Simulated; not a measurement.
# BrBi2O4Yb, a composed functional: a self-consistent calculation at fixed positions

Program: an electronic-structure code (development build), plane waves with its own PAW datasets. The cell is strained, with displaced atoms. It was generated, and needn't be a real material.

## Input

Lengths are in Å, energies in eV and positions fractional. Keys for the starting density, mixing and convergence are left out.

```yaml
crystal:
  lattice:
    - [3.841746, -0.039175, -0.002264]
    - [-0.039175, 3.788037, -0.055456]
    - [-0.00537, -0.131548, 9.41741]
  atoms:
    - { symbol: Br, position: [0.99599, 0.01877, 0.505648] }
    - { symbol: Bi, position: [0.499516, 0.551765, 0.720663] }
    - { symbol: Bi, position: [0.5312, 0.501466, 0.256473] }
    - { symbol: O, position: [0.493188, 0.003464, 0.852777] }
    - { symbol: O, position: [0.941342, 0.484968, 0.843782] }
    - { symbol: O, position: [0.479482, 0.013082, 0.164165] }
    - { symbol: O, position: [0.964, 0.468921, 0.137881] }
    - { symbol: Yb, position: [0.078957, 0.013019, 0.007621] }
kpoints:
  mp_grid: { grid: [5, 5, 2], shift: [0.0, 0.0, 0.0] }
magnetization:
  spin_polarized: false
scf:
  occupations: { method: fermi_dirac }
  lower_state_search: standard
hamiltonian:
  pseudopotentials: { kind: paw }
  xc: { exchange: r2scan, correlation: pbe }
basis:
  ecutwfc: 500
```

## Result

- Free energy: -43693.1482 eV per cell, -5461.6435 eV per atom (its zero depends on the PAW datasets)
- Energy extrapolated to zero smearing: -43693.0241 eV per cell
- Valence electrons: 85
- k-points at the start of the run: 26
- Spin: not polarised

Electrons near each atom are the smooth valence density's integral over a sphere (radii in Å: Br 1.40, Bi 1.40, O 0.95, Yb 1.40). The spheres may overlap, only waves up to 11 Å⁻¹ are summed, and the values aren't ionic charges.

| Atom | Electrons |
|---|---|
| Br 1 | 6.13 |
| Bi 2 | 12.76 |
| Bi 3 | 12.97 |
| O 4 | 5.75 |
| O 5 | 5.71 |
| O 6 | 5.87 |
| O 7 | 5.83 |
| Yb 8 | 22.14 |

Long-wave Fourier components of the smooth valence density, as its integral over the cell times exp(-iG·r), in electrons:

| h k l | d, Å | Re | Im |
|---|---|---|---|
| 0 0 1 | 9.415 | 26.8 | -0.98 |
| 0 0 2 | 4.707 | -3.46 | -5.15 |
| 1 0 0 | 3.841 | 0.87 | -4.77 |
| 0 1 0 | 3.786 | 3.86 | -0.84 |
| 1 0 -1 | 3.558 | 14.0 | -7.16 |
| 1 0 1 | 3.554 | 14.7 | -7.51 |
| 0 1 -1 | 3.548 | 19.2 | -1.91 |
| 0 1 1 | 3.478 | 12.4 | -3.50 |
| 0 0 3 | 3.138 | 1.19 | -0.90 |
| 0 1 -2 | 2.992 | 32.8 | -4.38 |
| 1 0 -2 | 2.978 | 34.7 | -9.19 |
| 1 0 2 | 2.974 | 31.2 | -9.73 |
| 0 1 2 | 2.910 | 31.9 | -2.60 |
| 1 -1 0 | 2.725 | 13.2 | -7.34 |

This state isn't known to be the ground state.
